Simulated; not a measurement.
# La2Al8Co2, r2SCAN +U: a self-consistent calculation at fixed positions

Program: an electronic-structure code (development build), plane waves with its own PAW datasets. The cell is strained, with displaced atoms. It was generated, and needn't be a real material.

## Input

Lengths are in Å, energies in eV and positions fractional. Keys for the starting density, mixing and convergence are left out.

```yaml
crystal:
  lattice:
    - [7.592428, 0.040292, 0.199725]
    - [0.021357, 3.869152, 0.030883]
    - [0.182141, 0.053134, 6.959327]
  atoms:
    - { symbol: La, position: [0.22811, 0.98998, 0.396698] }
    - { symbol: La, position: [0.7319, 0.995328, 0.621115] }
    - { symbol: Al, position: [0.000489, 0.973155, 0.990965] }
    - { symbol: Al, position: [0.508443, 0.029151, 0.975398] }
    - { symbol: Al, position: [0.250903, 0.482112, 0.026876] }
    - { symbol: Al, position: [0.747341, 0.488887, 0.982166] }
    - { symbol: Co, position: [0.239281, 0.987362, 0.814479] }
    - { symbol: Co, position: [0.753131, 0.001879, 0.195353] }
    - { symbol: Al, position: [0.053997, 0.511885, 0.730777] }
    - { symbol: Al, position: [0.448554, 0.477258, 0.696589] }
    - { symbol: Al, position: [0.585092, 0.534075, 0.271786] }
    - { symbol: Al, position: [0.932641, 0.4742, 0.26867] }
kpoints:
  mp_grid: { grid: [3, 5, 3], shift: [0.0, 0.5, 0.0] }
magnetization:
  spin_polarized: false
scf:
  occupations: { method: fermi_dirac }
  lower_state_search: "off"
hamiltonian:
  pseudopotentials: { kind: paw }
  xc: r2scan
  hubbard:
    projectors: all-electron-ortho-atomic
    sites: [{ species: Co, l: d, u_eff: 2.52 }]
basis:
  ecutwfc: 500
```

## Result

- Free energy: -27115.9478 eV per cell, -2259.6623 eV per atom (its zero depends on the PAW datasets)
- Energy extrapolated to zero smearing: -27115.8855 eV per cell
- Valence electrons: 80
- k-points at the start of the run: 23
- Spin: not polarised

Electrons near each atom are the smooth valence density's integral over a sphere (radii in Å: La 1.40, Al 1.40, Co 1.39). The spheres may overlap, only waves up to 11 Å⁻¹ are summed, and the values aren't ionic charges.

| Atom | Electrons |
|---|---|
| La 1 | 8.28 |
| La 2 | 8.37 |
| Al 3 | 2.71 |
| Al 4 | 2.41 |
| Al 5 | 2.41 |
| Al 6 | 2.63 |
| Co 7 | 17.32 |
| Co 8 | 17.40 |
| Al 9 | 2.33 |
| Al 10 | 2.26 |
| Al 11 | 2.43 |
| Al 12 | 2.40 |

Eigenvalues of the Hubbard occupation matrices (for one spin):

- Co 7 3d: 0.77 0.78 0.80 0.86 0.88
- Co 8 3d: 0.78 0.80 0.80 0.85 0.86

Long-wave Fourier components of the smooth valence density, as the integral over the cell of the density times exp(-iG·r), in electrons:

| h k l | d, Å | Re | Im |
|---|---|---|---|
| 1 0 0 | 7.584 | 1.70 | 0.84 |
| 0 0 1 | 6.952 | 5.60 | 0.65 |
| 1 0 1 | 5.264 | 21.8 | -1.00 |
| 1 0 -1 | 4.996 | -20.4 | 0.50 |
| 0 1 0 | 3.869 | 35.3 | 1.24 |
| 2 0 0 | 3.792 | -36.1 | -4.57 |
| 0 0 2 | 3.476 | -18.4 | 1.01 |
| 1 1 0 | 3.461 | 2.58 | 0.24 |
| 1 -1 0 | 3.432 | -0.09 | -0.40 |
| 2 0 1 | 3.405 | -1.01 | 1.70 |
| 0 1 1 | 3.402 | 2.09 | 0.23 |
| 0 1 -1 | 3.359 | 4.07 | -0.45 |
| 2 0 -1 | 3.258 | -5.46 | 0.54 |
| 1 0 2 | 3.224 | 25.1 | -0.58 |

This state isn't known to be the ground state. Spin polarisation was switched off, and a magnetic state may lie much lower.
